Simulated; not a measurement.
# Pb3, PBE: a self-consistent calculation at fixed positions

Program: an electronic-structure code (development build), plane waves with its own PAW datasets. The cell is a crystal's, with a point defect. It was generated, and needn't be a real material.

## Input

Lengths are in Å, energies in eV and positions fractional. Keys for the starting density, mixing and convergence are left out.

```yaml
crystal:
  lattice:
    - [-4.605904, 0.132173, 4.737541]
    - [4.63643, -0.087655, 4.768067]
    - [-0.109914, 4.69541, 0.022259]
  atoms:
    - { symbol: Pb, position: [0.026388, 0.023299, 0.011515] }
    - { symbol: Pb, position: [0.021366, 0.500305, 0.482988] }
    - { symbol: Pb, position: [0.51379, 0.471939, 0.025192] }
kpoints:
  mp_grid: { grid: [3, 3, 4], shift: [0.0, 0.5, 0.5] }
magnetization:
  spin_polarized: false
scf:
  occupations: { method: fermi_dirac }
  lower_state_search: "off"
hamiltonian:
  pseudopotentials: { kind: paw }
  xc: pbe
basis:
  ecutwfc: 420
```

## Result

- Free energy: -35716.2718 eV per cell, -11905.4239 eV per atom (its zero depends on the PAW datasets)
- Energy extrapolated to zero smearing: -35716.2076 eV per cell
- Valence electrons: 42
- k-points at the start of the run: 18
- Spin: not polarised

Electrons near each atom are the smooth valence density's integral over a sphere (radii in Å: Pb 1.40). The spheres may overlap, only waves up to 11 Å⁻¹ are summed, and the values aren't ionic charges.

| Atom | Electrons |
|---|---|
| Pb 1 | 11.78 |
| Pb 2 | 11.80 |
| Pb 3 | 11.79 |

Long-wave Fourier components of the smooth valence density, as its integral over the cell times exp(-iG·r), in electrons:

| h k l | d, Å | Re | Im |
|---|---|---|---|
| 0 1 0 | 6.646 | -12.0 | -3.86 |
| 1 0 0 | 6.601 | 11.7 | -2.55 |
| 1 1 0 | 4.753 | 9.97 | -0.86 |
| 0 0 1 | 4.691 | 10.2 | -3.51 |
| 1 -1 0 | 4.617 | 9.99 | -1.49 |
| 1 0 1 | 3.899 | -9.24 | 0.30 |
| 0 1 -1 | 3.883 | 9.63 | -4.75 |
| 0 1 1 | 3.784 | 8.72 | -1.17 |
| 1 0 -1 | 3.753 | -8.71 | 0.67 |
| 1 -1 1 | 3.371 | 24.1 | -4.36 |
| 1 1 1 | 3.355 | 24.1 | -3.89 |
| 0 2 0 | 3.323 | 23.7 | 0.46 |
| 1 1 -1 | 3.323 | 23.8 | -1.90 |
| 2 0 0 | 3.300 | 23.4 | -6.19 |

This state isn't known to be the ground state.
